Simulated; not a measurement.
# Ca2W2O8, r2SCAN with spin-orbit coupling: a self-consistent calculation at fixed positions

Program: an electronic-structure code (development build), plane waves with its own PAW datasets. The cell is strained, with displaced atoms. It was generated, and needn't be a real material.

## Input

Lengths are in Å, energies in eV and positions fractional. Keys for the starting density, mixing and convergence are left out.

```yaml
crystal:
  lattice:
    - [-0.112676, 5.349937, -0.031624]
    - [5.240759, -0.112676, 0.083971]
    - [2.47297, 2.652929, -5.798938]
  atoms:
    - { symbol: Ca, position: [0.865844, 0.620318, 0.759893] }
    - { symbol: Ca, position: [0.121581, 0.375017, 0.255349] }
    - { symbol: W, position: [0.376086, 0.134849, 0.747852] }
    - { symbol: W, position: [0.617103, 0.868219, 0.259484] }
    - { symbol: O, position: [0.700252, 0.367818, 0.576172] }
    - { symbol: O, position: [0.861091, 0.721054, 0.07577] }
    - { symbol: O, position: [0.221837, 0.061215, 0.573279] }
    - { symbol: O, position: [0.561667, 0.196916, 0.083209] }
    - { symbol: O, position: [0.302122, 0.632125, 0.423718] }
    - { symbol: O, position: [0.143461, 0.280544, 0.920357] }
    - { symbol: O, position: [0.789038, 0.941887, 0.410071] }
    - { symbol: O, position: [0.445673, 0.796807, 0.918135] }
kpoints:
  mp_grid: { grid: [4, 4, 3], shift: [0.5, 0.5, 0.5] }
magnetization:
  noncollinear: true
  spin_orbit: true
scf:
  occupations: { method: gaussian, width: 0.1289 }
hamiltonian:
  pseudopotentials: { kind: paw_fr }
  xc: r2scan
total_charge: 1
basis:
  ecutwfc: 500
```

## Result

- Free energy: -28956.1255 eV per cell, -2413.0105 eV per atom (its zero depends on the PAW datasets)
- Energy extrapolated to zero smearing: -28956.0902 eV per cell
- Valence electrons: 95
- k-points at the start of the run: 24
- Spin: spinor wavefunctions, with every site's spin moment under 0.01 μB

Electrons near each atom are the smooth valence density's integral over a sphere (radii in Å: Ca 1.40, W 1.40, O 0.95). The spheres may overlap, only waves up to 11 Å⁻¹ are summed, and the values aren't ionic charges.

| Atom | Electrons |
|---|---|
| Ca 1 | 8.36 |
| Ca 2 | 8.35 |
| W 3 | 13.66 |
| W 4 | 13.88 |
| O 5 | 5.78 |
| O 6 | 5.70 |
| O 7 | 5.72 |
| O 8 | 5.68 |
| O 9 | 5.81 |
| O 10 | 5.78 |
| O 11 | 5.81 |
| O 12 | 5.63 |

Long-wave Fourier components of the smooth valence density, as its integral over the cell times exp(-iG·r), in electrons:

| h k l | d, Å | Re | Im |
|---|---|---|---|
| 0 0 1 | 5.823 | -0.66 | -0.44 |
| 1 0 1 | 4.878 | 8.58 | 0.32 |
| 1 0 0 | 4.839 | -8.87 | 0.20 |
| 0 1 0 | 4.832 | 7.03 | -0.32 |
| 0 1 1 | 4.720 | 8.35 | -0.42 |
| 1 -1 0 | 3.822 | 1.32 | 0.13 |
| 1 1 1 | 3.664 | -0.62 | 0.11 |
| 1 -1 1 | 3.241 | 27.6 | 0.20 |
| 0 1 -1 | 3.166 | -9.27 | 1.19 |
| 1 0 2 | 3.157 | 8.25 | -0.14 |
| 1 -1 -1 | 3.151 | -27.3 | -1.18 |
| 1 0 -1 | 3.125 | -8.09 | 0.90 |
| 1 1 0 | 3.122 | -27.0 | -0.61 |
| 1 1 2 | 3.081 | 26.5 | -1.61 |

A later search on this cell and these settings reached a state 9.8 meV per atom lower, so the state above isn't the ground state.
